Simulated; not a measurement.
# ErNiSb, r2SCAN: a self-consistent calculation at fixed positions

Program: an electronic-structure code (development build), plane waves with its own PAW datasets. The cell is strained, with displaced atoms. It was generated, and needn't be a real material.

## Input

Lengths are in Å, energies in eV and positions fractional. Keys for the starting density, mixing and convergence are left out.

```yaml
crystal:
  lattice:
    - [0.020293, 3.076999, 3.110765]
    - [3.17171, -0.005468, 3.136527]
    - [3.183073, 3.114124, -0.016831]
  atoms:
    - { symbol: Er, position: [0.476429, 0.480006, 0.537582] }
    - { symbol: Ni, position: [0.247088, 0.256839, 0.244118] }
    - { symbol: Sb, position: [0.022248, 0.993281, 0.007291] }
kpoints:
  mp_grid: { grid: [5, 5, 5], shift: [0.5, 0.5, 0.5] }
magnetization:
  spin_polarized: false
scf:
  occupations: { method: fermi_dirac }
  lower_state_search: standard
hamiltonian:
  pseudopotentials: { kind: paw }
  xc: r2scan
basis:
  ecutwfc: 500
```

## Result

- Free energy: -24443.3809 eV per cell, -8147.7936 eV per atom (its zero depends on the PAW datasets)
- Energy extrapolated to zero smearing: -24443.1736 eV per cell
- Valence electrons: 55
- k-points at the start of the run: 63
- Spin: not polarised

Electrons near each atom are the smooth valence density's integral over a sphere (radii in Å: Er 1.40, Ni 1.38, Sb 1.40). The spheres may overlap, only waves up to 11 Å⁻¹ are summed, and the values aren't ionic charges.

| Atom | Electrons |
|---|---|
| Er 1 | 20.12 |
| Ni 2 | 17.85 |
| Sb 3 | 13.31 |

Long-wave Fourier components of the smooth valence density, as its integral over the cell times exp(-iG·r), in electrons:

| h k l | d, Å | Re | Im |
|---|---|---|---|
| 0 0 1 | 3.642 | -4.92 | -11.5 |
| 0 1 0 | 3.624 | -6.46 | -16.4 |
| 1 1 1 | 3.615 | -6.20 | 12.7 |
| 1 0 0 | 3.584 | -5.58 | -18.6 |
| 0 1 1 | 3.167 | 10.2 | -1.61 |
| 1 1 0 | 3.132 | 9.58 | 3.48 |
| 1 0 1 | 3.098 | 9.87 | -3.76 |
| 1 2 1 | 2.230 | 29.3 | 0.84 |
| 1 1 2 | 2.226 | 29.0 | -2.92 |
| 1 0 -1 | 2.224 | 28.5 | 3.45 |
| 0 1 -1 | 2.218 | 28.5 | 3.69 |
| 1 -1 0 | 2.204 | 29.1 | -0.23 |
| 2 1 1 | 2.188 | 28.5 | 0.62 |
| 0 1 2 | 1.910 | -3.95 | 13.0 |

This state isn't known to be the ground state.
